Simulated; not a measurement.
# H4O4Pb4Br3I, r2SCAN: a self-consistent calculation at fixed positions

Program: an electronic-structure code (development build), plane waves with its own PAW datasets. The cell is a crystal's, with a point defect. It was generated, and needn't be a real material.

## Input

Lengths are in Å, energies in eV and positions fractional. Keys for the starting density, mixing and convergence are left out.

```yaml
crystal:
  lattice:
    - [7.683523, -0.133449, 0.116012]
    - [-0.073816, 4.101547, 0.050178]
    - [0.157303, 0.123002, 10.689851]
  atoms:
    - { symbol: H, position: [0.28386, 0.233674, 0.394757] }
    - { symbol: H, position: [0.196102, 0.705191, 0.884969] }
    - { symbol: H, position: [0.791342, 0.214232, 0.124261] }
    - { symbol: H, position: [0.69405, 0.7251, 0.608406] }
    - { symbol: O, position: [0.363078, 0.246979, 0.456064] }
    - { symbol: O, position: [0.131038, 0.746299, 0.957936] }
    - { symbol: O, position: [0.855545, 0.249583, 0.042443] }
    - { symbol: O, position: [0.622132, 0.742954, 0.531974] }
    - { symbol: Pb, position: [0.188682, 0.239574, 0.089019] }
    - { symbol: Pb, position: [0.307498, 0.73097, 0.586107] }
    - { symbol: Pb, position: [0.697488, 0.278939, 0.406792] }
    - { symbol: Pb, position: [0.801509, 0.733346, 0.91462] }
    - { symbol: Br, position: [0.065892, 0.751011, 0.314708] }
    - { symbol: Br, position: [0.442458, 0.252438, 0.832144] }
    - { symbol: I, position: [0.55733, 0.770641, 0.181579] }
    - { symbol: Br, position: [0.961116, 0.271017, 0.675098] }
kpoints:
  mp_grid: { grid: [3, 5, 2], shift: [0.0, 0.5, 0.0] }
magnetization:
  spin_polarized: false
scf:
  occupations: { method: methfessel_paxton, width: 0.0138 }
  lower_state_search: "off"
hamiltonian:
  pseudopotentials: { kind: paw }
  xc: r2scan
basis:
  ecutwfc: 500
```

## Result

- Free energy: -65935.1178 eV per cell, -4120.9449 eV per atom (its zero depends on the PAW datasets)
- Energy extrapolated to zero smearing: -65935.1178 eV per cell
- Valence electrons: 122
- k-points at the start of the run: 16
- Spin: not polarised

Electrons near each atom are the smooth valence density's integral over a sphere (radii in Å: H 0.66, O 0.95, Pb 1.40, Br 1.40, I 1.40). The spheres may overlap, only waves up to 11 Å⁻¹ are summed, and the values aren't ionic charges.

| Atom | Electrons |
|---|---|
| H 1 | 1.22 |
| H 2 | 1.14 |
| H 3 | 0.99 |
| H 4 | 0.96 |
| O 5 | 5.87 |
| O 6 | 5.83 |
| O 7 | 5.78 |
| O 8 | 5.78 |
| Pb 9 | 11.72 |
| Pb 10 | 11.73 |
| Pb 11 | 11.74 |
| Pb 12 | 11.73 |
| Br 13 | 6.07 |
| Br 14 | 6.06 |
| I 15 | 15.13 |
| Br 16 | 6.05 |

Long-wave Fourier components of the smooth valence density, as its integral over the cell times exp(-iG·r), in electrons:

| h k l | d, Å | Re | Im |
|---|---|---|---|
| 0 0 1 | 10.684 | 4.49 | -10.4 |
| 1 0 0 | 7.677 | -8.86 | 2.59 |
| 1 0 1 | 6.327 | 19.7 | 10.4 |
| 1 0 -1 | 6.146 | 11.9 | -5.30 |
| 0 0 2 | 5.342 | 20.4 | -5.63 |
| 1 0 2 | 4.449 | -11.8 | 2.72 |
| 1 0 -2 | 4.324 | 20.0 | -6.03 |
| 0 1 0 | 4.099 | -2.51 | 8.12 |
| 0 1 1 | 3.859 | -0.87 | 0.13 |
| 2 0 0 | 3.839 | -13.5 | -7.19 |
| 0 1 -1 | 3.796 | 6.63 | 5.79 |
| 1 -1 0 | 3.671 | 1.73 | 6.79 |
| 2 0 1 | 3.648 | -18.0 | -6.84 |
| 2 0 -1 | 3.578 | 20.9 | 1.23 |

This state isn't known to be the ground state.
